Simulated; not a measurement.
# Pd2LaGe2, a composed functional: a self-consistent calculation at fixed positions

Program: an electronic-structure code (development build), plane waves with its own PAW datasets. The cell is a known structure type with other elements put in, then strained and with its atoms displaced. It was generated, and needn't be a real material.

## Input

Lengths are in Å, energies in eV and positions fractional. Keys for the starting density, mixing and convergence are left out.

```yaml
crystal:
  lattice:
    - [0.027383, 4.33926, 0.064528]
    - [4.263119, 0.027383, 0.050846]
    - [2.08276, 2.104014, -5.079533]
  atoms:
    - { symbol: Pd, position: [0.768554, 0.28542, 0.475016] }
    - { symbol: Pd, position: [0.292746, 0.760479, 0.52638] }
    - { symbol: La, position: [0.951486, 0.970647, 0.048988] }
    - { symbol: Ge, position: [0.310431, 0.334683, 0.276054] }
    - { symbol: Ge, position: [0.648907, 0.718342, 0.730171] }
kpoints:
  mp_grid: { grid: [5, 5, 4], shift: [0.0, 0.0, 0.5] }
magnetization:
  spin_polarized: false
scf:
  occupations: { method: gaussian, width: 0.2147 }
  lower_state_search: "off"
hamiltonian:
  pseudopotentials: { kind: paw }
  xc: { exchange: r2scan, correlation: pbe }
basis:
  ecutwfc: 500
```

## Result

- Free energy: -28842.1282 eV per cell, -5768.4256 eV per atom (its zero depends on the PAW datasets)
- Energy extrapolated to zero smearing: -28842.0940 eV per cell
- Valence electrons: 75
- k-points at the start of the run: 50
- Spin: not polarised

Electrons near each atom are the smooth valence density's integral over a sphere (radii in Å: Pd 1.40, La 1.40, Ge 1.40). The spheres may overlap, only waves up to 11 Å⁻¹ are summed, and the values aren't ionic charges.

| Atom | Electrons |
|---|---|
| Pd 1 | 17.71 |
| Pd 2 | 17.64 |
| La 3 | 8.20 |
| Ge 4 | 13.44 |
| Ge 5 | 13.41 |

Long-wave Fourier components of the smooth valence density, as its integral over the cell times exp(-iG·r), in electrons:

| h k l | d, Å | Re | Im |
|---|---|---|---|
| 0 0 1 | 5.134 | -26.7 | -2.08 |
| 1 0 0 | 4.040 | -7.18 | 0.84 |
| 0 1 0 | 3.970 | -4.23 | 2.73 |
| 1 0 1 | 3.953 | -5.28 | -3.19 |
| 0 1 1 | 3.904 | -15.5 | 3.21 |
| 1 1 1 | 3.059 | -1.50 | 7.66 |
| 1 -1 0 | 3.022 | -0.87 | 7.24 |
| 1 0 -1 | 2.727 | 17.8 | 4.76 |
| 0 1 -1 | 2.700 | 25.4 | -1.76 |
| 1 1 0 | 2.673 | 11.1 | -5.10 |
| 1 0 2 | 2.649 | 7.67 | 1.83 |
| 0 1 2 | 2.638 | 18.4 | -4.25 |
| 1 -1 -1 | 2.609 | 23.3 | 0.25 |
| 1 -1 1 | 2.599 | 17.7 | -2.98 |

This state isn't known to be the ground state.
